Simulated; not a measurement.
# Tl2Pd2, a composed functional: a self-consistent calculation at fixed positions

Program: an electronic-structure code (development build), plane waves with its own PAW datasets. The cell is a known structure type with other elements put in, at an estimated volume. It was generated, and needn't be a real material.

## Input

Lengths are in Å, energies in eV and positions fractional. Keys for the starting density, mixing and convergence are left out.

```yaml
crystal:
  lattice:
    - [4.44124862, 0.0, 0.0]
    - [0.0, 4.44124862, 0.0]
    - [0.0, 0.0, 4.27650219]
  atoms:
    - { symbol: Tl, position: [0.5, 0.5, 0.0] }
    - { symbol: Pd, position: [0.0, 0.5, 0.5] }
    - { symbol: Pd, position: [0.5, 0.0, 0.5] }
    - { symbol: Tl, position: [0.0, 0.0, 0.0] }
kpoints:
  mp_grid: { grid: [4, 4, 4], shift: [0.0, 0.0, 0.5] }
magnetization:
  spin_polarized: false
scf:
  occupations: { method: fermi_dirac, width: 0.0234 }
  lower_state_search: "off"
hamiltonian:
  pseudopotentials: { kind: paw }
  xc: { exchange: pbe, correlation: vwn5 }
basis:
  ecutwfc: 420
```

## Result

- Free energy: -37132.0896 eV per cell, -9283.0224 eV per atom (its zero depends on the PAW datasets)
- Energy extrapolated to zero smearing: -37132.0889 eV per cell
- Valence electrons: 62
- k-points at the start of the run: 12
- Spin: not polarised

Electrons near each atom are the smooth valence density's integral over a sphere (radii in Å: Tl 1.40, Pd 1.40). The spheres may overlap, only waves up to 11 Å⁻¹ are summed, and the values aren't ionic charges.

| Atom | Electrons |
|---|---|
| Tl 1 | 11.32 |
| Pd 2 | 17.14 |
| Pd 3 | 17.14 |
| Tl 4 | 11.32 |

Long-wave Fourier components of the smooth valence density, as its integral over the cell times exp(-iG·r), in electrons:

| h k l | d, Å | Re | Im |
|---|---|---|---|
| 0 0 1 | 4.277 | -10.4 | 0.00 |
| 1 1 0 | 3.140 | -9.70 | 0.00 |
| 1 -1 0 | 3.140 | -9.70 | 0.00 |
| 1 1 1 | 2.531 | 31.3 | 0.00 |
| 1 1 -1 | 2.531 | 31.3 | 0.00 |
| 1 -1 1 | 2.531 | 31.3 | 0.00 |
| 1 -1 -1 | 2.531 | 31.3 | 0.00 |
| 0 2 0 | 2.221 | 26.5 | 0.00 |
| 2 0 0 | 2.221 | 26.5 | 0.00 |
| 0 0 2 | 2.138 | 25.0 | 0.00 |
| 0 2 1 | 1.971 | -7.20 | 0.00 |
| 0 2 -1 | 1.971 | -7.20 | 0.00 |
| 2 0 1 | 1.971 | -7.20 | 0.00 |
| 2 0 -1 | 1.971 | -7.20 | 0.00 |

This state isn't known to be the ground state.
